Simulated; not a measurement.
# Hf3Au5, r2SCAN: a self-consistent calculation at fixed positions

Program: an electronic-structure code (development build), plane waves with its own PAW datasets. The cell is a known structure type with other elements put in, then strained and with its atoms displaced. It was generated, and needn't be a real material.

## Input

Lengths are in Å, energies in eV and positions fractional. Keys for the starting density, mixing and convergence are left out.

```yaml
crystal:
  lattice:
    - [3.515311, 0.059089, 0.043759]
    - [0.059089, 3.623576, 0.036921]
    - [0.153364, 0.129399, 12.895339]
  atoms:
    - { symbol: Hf, position: [0.468904, 0.618645, 0.116302] }
    - { symbol: Hf, position: [0.548252, 0.473802, 0.845685] }
    - { symbol: Au, position: [0.006606, 0.943069, 0.26229] }
    - { symbol: Au, position: [0.97676, 0.910788, 0.750527] }
    - { symbol: Au, position: [0.914368, 0.01908, 0.988619] }
    - { symbol: Au, position: [0.426909, 0.517821, 0.400903] }
    - { symbol: Au, position: [0.451162, 0.479381, 0.617072] }
    - { symbol: Hf, position: [0.09193, 0.035825, 0.493019] }
kpoints:
  mp_grid: { grid: [5, 5, 2], shift: [0.0, 0.0, 0.5] }
magnetization:
  spin_polarized: false
scf:
  occupations: { method: fermi_dirac }
  lower_state_search: "off"
hamiltonian:
  pseudopotentials: { kind: paw }
  xc: r2scan
basis:
  ecutwfc: 500
```

## Result

- Free energy: -113018.1980 eV per cell, -14127.2748 eV per atom (its zero depends on the PAW datasets)
- Energy extrapolated to zero smearing: -113018.1341 eV per cell
- Valence electrons: 173
- k-points at the start of the run: 25
- Spin: not polarised

Electrons near each atom are the smooth valence density's integral over a sphere (radii in Å: Hf 1.40, Au 1.40). The spheres may overlap, only waves up to 11 Å⁻¹ are summed, and the values aren't ionic charges.

| Atom | Electrons |
|---|---|
| Hf 1 | 23.72 |
| Hf 2 | 23.93 |
| Au 3 | 17.86 |
| Au 4 | 18.06 |
| Au 5 | 17.98 |
| Au 6 | 18.16 |
| Au 7 | 17.98 |
| Hf 8 | 24.14 |

Long-wave Fourier components of the smooth valence density, as its integral over the cell times exp(-iG·r), in electrons:

| h k l | d, Å | Re | Im |
|---|---|---|---|
| 0 0 1 | 12.890 | -3.75 | 5.86 |
| 0 0 2 | 6.445 | 7.62 | 4.96 |
| 0 0 3 | 4.297 | -22.2 | -14.3 |
| 0 1 0 | 3.622 | -3.62 | 15.7 |
| 1 0 0 | 3.513 | -7.50 | -10.1 |
| 0 1 1 | 3.505 | 3.88 | 1.87 |
| 0 1 -1 | 3.469 | -17.4 | 18.6 |
| 1 0 1 | 3.410 | -21.7 | 21.0 |
| 1 0 -1 | 3.369 | 0.56 | 29.0 |
| 0 0 4 | 3.223 | 1.06 | -8.32 |
| 0 1 2 | 3.184 | 19.4 | -11.4 |
| 0 1 -2 | 3.131 | -4.20 | -15.7 |
| 1 0 2 | 3.116 | -6.20 | -1.76 |
| 1 0 -2 | 3.054 | 7.52 | -16.4 |

This state isn't known to be the ground state.
